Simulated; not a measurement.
# K2Ag4P2S8, PBE: a self-consistent calculation at fixed positions

Program: an electronic-structure code (development build), plane waves with its own PAW datasets. The cell is a slab in vacuum. It was generated, and needn't be a real material.

## Input

Lengths are in Å, energies in eV and positions fractional. Keys for the starting density, mixing and convergence are left out.

```yaml
crystal:
  lattice:
    - [6.274487, 0.0, 0.0]
    - [-0.84181, 6.21436, 0.0]
    - [0.0, 0.0, 18.215142]
  atoms:
    - { symbol: K, position: [0.077897, 0.906842, 0.212537] }
    - { symbol: K, position: [0.568932, 0.455896, 0.474975] }
    - { symbol: Ag, position: [0.582652, 0.927433, 0.087887] }
    - { symbol: Ag, position: [0.095464, 0.44854, 0.347645] }
    - { symbol: Ag, position: [0.079854, 0.40799, 0.091436] }
    - { symbol: Ag, position: [0.618481, 0.92591, 0.356662] }
    - { symbol: P, position: [0.579635, 0.42771, 0.210894] }
    - { symbol: P, position: [0.107379, 0.941693, 0.474327] }
    - { symbol: S, position: [0.256316, 0.084552, 0.050315] }
    - { symbol: S, position: [0.730127, 0.527272, 0.300137] }
    - { symbol: S, position: [0.269403, 0.431661, 0.210673] }
    - { symbol: S, position: [0.82457, 0.943345, 0.490996] }
    - { symbol: S, position: [0.724939, 0.58077, 0.113472] }
    - { symbol: S, position: [0.243407, 0.070239, 0.385889] }
    - { symbol: S, position: [0.629594, 0.109961, 0.212795] }
    - { symbol: S, position: [0.109362, 0.588821, 0.477246] }
kpoints:
  mp_grid: { grid: [3, 3, 1], shift: [0.0, 0.0, 0.0] }
magnetization:
  spin_polarized: false
scf:
  occupations: { method: fermi_dirac }
  lower_state_search: "off"
hamiltonian:
  pseudopotentials: { kind: paw }
  xc: pbe
basis:
  ecutwfc: 420
```

## Result

- Free energy: -42168.2329 eV per cell, -2635.5146 eV per atom (its zero depends on the PAW datasets)
- Energy extrapolated to zero smearing: -42168.0808 eV per cell
- Valence electrons: 152
- k-points at the start of the run: 5
- Spin: not polarised

Electrons near each atom are the smooth valence density's integral over a sphere (radii in Å: K 1.40, Ag 1.40, P 1.39, S 1.32). The spheres may overlap, only waves up to 11 Å⁻¹ are summed, and the values aren't ionic charges.

| Atom | Electrons |
|---|---|
| K 1 | 7.83 |
| K 2 | 7.82 |
| Ag 3 | 17.97 |
| Ag 4 | 17.97 |
| Ag 5 | 17.94 |
| Ag 6 | 17.84 |
| P 7 | 5.75 |
| P 8 | 5.61 |
| S 9 | 5.11 |
| S 10 | 5.57 |
| S 11 | 5.59 |
| S 12 | 5.70 |
| S 13 | 5.35 |
| S 14 | 5.53 |
| S 15 | 5.44 |
| S 16 | 5.31 |

Long-wave Fourier components of the smooth valence density, as its integral over the cell times exp(-iG·r), in electrons:

| h k l | d, Å | Re | Im |
|---|---|---|---|
| 0 0 1 | 18.215 | -6.00 | -93.1 |
| 0 0 2 | 9.108 | 8.73 | -2.75 |
| 1 0 0 | 6.218 | 1.97 | 0.88 |
| 0 1 0 | 6.214 | -1.31 | -0.03 |
| 0 0 3 | 6.072 | 1.30 | -47.0 |
| 1 0 1 | 5.884 | -2.46 | -3.41 |
| 1 0 -1 | 5.884 | -4.81 | -2.54 |
| 0 1 1 | 5.881 | 1.89 | -3.79 |
| 0 1 -1 | 5.881 | 5.08 | -9.54 |
| 1 0 2 | 5.135 | 0.47 | -0.36 |
| 1 0 -2 | 5.135 | -0.04 | -3.35 |
| 0 1 2 | 5.133 | 1.26 | 1.90 |
| 0 1 -2 | 5.133 | 8.15 | 3.14 |
| 1 -1 0 | 4.724 | -14.9 | 31.3 |

This state isn't known to be the ground state.
